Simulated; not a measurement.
# S4Mn2Ti2, r2SCAN: a self-consistent calculation at fixed positions

Program: an electronic-structure code (development build), plane waves with its own PAW datasets. The cell is a known structure type with other elements put in, at an estimated volume. It was generated, and needn't be a real material.

## Input

Lengths are in Å, energies in eV and positions fractional. Keys for the starting density, mixing and convergence are left out.

```yaml
crystal:
  lattice:
    - [3.13755626, 0.0, 0.0]
    - [-1.56877763, 2.71720403, 0.0]
    - [0.0, 0.0, 16.39571136]
  atoms:
    - { symbol: S, position: [0.0, 0.0, 0.16] }
    - { symbol: S, position: [0.0, 0.0, 0.66] }
    - { symbol: S, position: [0.0, 0.0, 0.34] }
    - { symbol: S, position: [0.0, 0.0, 0.84] }
    - { symbol: Mn, position: [0.3333, 0.6667, 0.25] }
    - { symbol: Mn, position: [0.6666, 0.3333, 0.75] }
    - { symbol: Ti, position: [0.0, 0.0, 0.0] }
    - { symbol: Ti, position: [0.0, 0.0, 0.5] }
kpoints:
  mp_grid: { grid: [7, 7, 2], shift: [0.0, 0.0, 0.0] }
magnetization:
  spin_polarized: true
scf:
  occupations: { method: fermi_dirac }
hamiltonian:
  pseudopotentials: { kind: paw }
  xc: r2scan
basis:
  ecutwfc: 500
```

## Result

- Free energy: -16442.6896 eV per cell, -2055.3362 eV per atom (its zero depends on the PAW datasets)
- Energy extrapolated to zero smearing: -16442.5605 eV per cell
- Valence electrons: 78
- k-points at the start of the run: 32
- Spin: collinear
- Total spin moment of the cell: about 8.7 μB

Electrons near each atom are the smooth valence density's integral over a sphere (radii in Å: S 1.32, Mn 1.40, Ti 1.40). The spheres may overlap, only waves up to 11 Å⁻¹ are summed, and the values aren't ionic charges. The spin moments are the program's own, from other spheres that don't overlap.

| Atom | Electrons | Spin moment, μB |
|---|---|---|
| S 1 | 5.49 | -0.08 |
| S 2 | 5.49 | -0.08 |
| S 3 | 5.49 | -0.08 |
| S 4 | 5.49 | -0.08 |
| Mn 5 | 14.85 | 3.02 |
| Mn 6 | 14.85 | 3.02 |
| Ti 7 | 10.58 | 0.88 |
| Ti 8 | 10.58 | 0.88 |

Long-wave Fourier components of the smooth valence density, as its integral over the cell times exp(-iG·r), in electrons:

| h k l | d, Å | Re | Im |
|---|---|---|---|
| 0 0 2 | 8.198 | -15.3 | 0.00 |
| 0 0 4 | 4.099 | 32.0 | 0.00 |
| 0 0 6 | 2.733 | 2.73 | 0.00 |
| 0 1 0 | 2.717 | 12.2 | 0.00 |
| 1 0 0 | 2.717 | 12.2 | 0.00 |
| 1 -1 0 | 2.717 | 12.2 | 0.00 |
| 0 1 1 | 2.681 | 16.7 | 0.00 |
| 0 1 -1 | 2.681 | -16.7 | 0.00 |
| 1 0 1 | 2.681 | -16.7 | -0.01 |
| 1 0 -1 | 2.681 | 16.7 | 0.01 |
| 1 -1 1 | 2.681 | 16.7 | 0.01 |
| 1 -1 -1 | 2.681 | -16.7 | -0.01 |
| 0 1 2 | 2.579 | 18.7 | 0.00 |
| 0 1 -2 | 2.579 | 18.7 | 0.00 |

This state isn't known to be the ground state.
